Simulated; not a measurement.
# YCsS2, r2SCAN: a self-consistent calculation at fixed positions

Program: an electronic-structure code (development build), plane waves with its own PAW datasets. The cell is a known structure type with other elements put in, at an estimated volume. It was generated, and needn't be a real material.

## Input

Lengths are in Å, energies in eV and positions fractional. Keys for the starting density, mixing and convergence are left out.

```yaml
crystal:
  lattice:
    - [4.202461, 0.0, 0.0]
    - [-2.10123, 3.63944, 0.0]
    - [0.0, -2.42629, 7.622729]
  atoms:
    - { symbol: "Y", position: [0.5, 0.0, 0.5] }
    - { symbol: Cs, position: [0.0, 0.0, 0.0] }
    - { symbol: S, position: [0.23444, 0.46888, 0.70332] }
    - { symbol: S, position: [0.76556, 0.53112, 0.29668] }
kpoints:
  mp_grid: { grid: [5, 5, 3], shift: [0.0, 0.0, 0.0] }
magnetization:
  spin_polarized: false
scf:
  occupations: { method: fermi_dirac }
  lower_state_search: "off"
hamiltonian:
  pseudopotentials: { kind: paw }
  xc: r2scan
basis:
  ecutwfc: 500
```

## Result

- Free energy: -11365.5459 eV per cell, -2841.3865 eV per atom (its zero depends on the PAW datasets)
- Energy extrapolated to zero smearing: -11365.5459 eV per cell
- Valence electrons: 32
- k-points at the start of the run: 24
- Spin: not polarised

Electrons near each atom are the smooth valence density's integral over a sphere (radii in Å: Y 1.40, Cs 1.40, S 1.32). The spheres may overlap, only waves up to 11 Å⁻¹ are summed, and the values aren't ionic charges.

| Atom | Electrons |
|---|---|
| Y 1 | 8.64 |
| Cs 2 | 6.74 |
| S 3 | 5.37 |
| S 4 | 5.37 |

Long-wave Fourier components of the smooth valence density, as the integral over the cell of the density times exp(-iG·r), in electrons:

| h k l | d, Å | Re | Im |
|---|---|---|---|
| 0 0 1 | 7.623 | -5.17 | 0.00 |
| 0 0 2 | 3.811 | 4.65 | 0.00 |
| 0 1 -1 | 3.594 | -1.36 | 0.00 |
| 1 0 0 | 3.594 | -1.36 | 0.00 |
| 1 -1 0 | 3.594 | -1.36 | 0.00 |
| 1 -1 1 | 3.468 | 3.24 | 0.00 |
| 0 1 0 | 3.468 | 3.24 | 0.00 |
| 1 0 -1 | 3.468 | 3.24 | 0.00 |
| 1 0 1 | 3.070 | 13.7 | 0.00 |
| 1 -1 -1 | 3.070 | 13.7 | 0.00 |
| 0 1 -2 | 3.070 | 13.7 | 0.00 |
| 0 1 1 | 2.848 | 0.08 | 0.00 |
| 1 0 -2 | 2.848 | 0.08 | 0.00 |
| 1 -1 2 | 2.848 | 0.08 | 0.00 |

This state isn't known to be the ground state.
